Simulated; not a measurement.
# Dy2B6Mo2, r2SCAN: a self-consistent calculation at fixed positions

Program: an electronic-structure code (development build), plane waves with its own PAW datasets. The cell is a known structure type with other elements put in, at an estimated volume. It was generated, and needn't be a real material.

## Input

Lengths are in Å, energies in eV and positions fractional. Keys for the starting density, mixing and convergence are left out.

```yaml
crystal:
  lattice:
    - [6.891648, 0.0, 0.0]
    - [0.0, 3.198476, 0.0]
    - [-1.101263, 0.0, 5.36492]
  atoms:
    - { symbol: Dy, position: [0.2909, 0.25, 0.8236] }
    - { symbol: Dy, position: [0.7091, 0.75, 0.1764] }
    - { symbol: B, position: [0.992, 0.25, 0.41] }
    - { symbol: B, position: [0.008, 0.75, 0.59] }
    - { symbol: Mo, position: [0.7783, 0.25, 0.6903] }
    - { symbol: Mo, position: [0.2217, 0.75, 0.3097] }
    - { symbol: B, position: [0.996, 0.25, 0.085] }
    - { symbol: B, position: [0.004, 0.75, 0.915] }
    - { symbol: B, position: [0.475, 0.25, 0.416] }
    - { symbol: B, position: [0.525, 0.75, 0.584] }
kpoints:
  mp_grid: { grid: [3, 6, 4], shift: [0.5, 0.5, 0.0] }
magnetization:
  spin_polarized: false
scf:
  occupations: { method: fermi_dirac }
  lower_state_search: standard
hamiltonian:
  pseudopotentials: { kind: paw }
  xc: r2scan
basis:
  ecutwfc: 500
```

## Result

- Free energy: -32107.5206 eV per cell, -3210.7521 eV per atom (its zero depends on the PAW datasets)
- Energy extrapolated to zero smearing: -32107.2494 eV per cell
- Valence electrons: 86
- k-points at the start of the run: 21
- Spin: not polarised

Electrons near each atom are the smooth valence density's integral over a sphere (radii in Å: Dy 1.40, B 1.15, Mo 1.40). The spheres may overlap, only waves up to 11 Å⁻¹ are summed, and the values aren't ionic charges.

| Atom | Electrons |
|---|---|
| Dy 1 | 18.03 |
| Dy 2 | 18.03 |
| B 3 | 3.22 |
| B 4 | 3.22 |
| Mo 5 | 12.89 |
| Mo 6 | 12.89 |
| B 7 | 3.22 |
| B 8 | 3.22 |
| B 9 | 3.03 |
| B 10 | 3.03 |

Long-wave Fourier components of the smooth valence density, as its integral over the cell times exp(-iG·r), in electrons:

| h k l | d, Å | Re | Im |
|---|---|---|---|
| 1 0 0 | 6.751 | 0.46 | 0.00 |
| 0 0 1 | 5.365 | 2.64 | 0.00 |
| 1 0 -1 | 4.684 | -9.18 | 0.00 |
| 1 0 1 | 3.841 | 6.62 | 0.00 |
| 2 0 0 | 3.375 | -30.5 | 0.00 |
| 2 0 -1 | 3.158 | 8.91 | 0.00 |
| 1 1 0 | 2.890 | -9.33 | 0.00 |
| 1 -1 0 | 2.890 | 9.33 | 0.00 |
| 0 1 1 | 2.747 | 30.2 | 0.00 |
| 0 1 -1 | 2.747 | -30.2 | 0.00 |
| 1 0 -2 | 2.685 | -24.2 | 0.00 |
| 0 0 2 | 2.683 | -20.6 | 0.00 |
| 1 1 -1 | 2.641 | -10.1 | 0.00 |
| 1 -1 -1 | 2.641 | 10.1 | 0.00 |

This state isn't known to be the ground state.
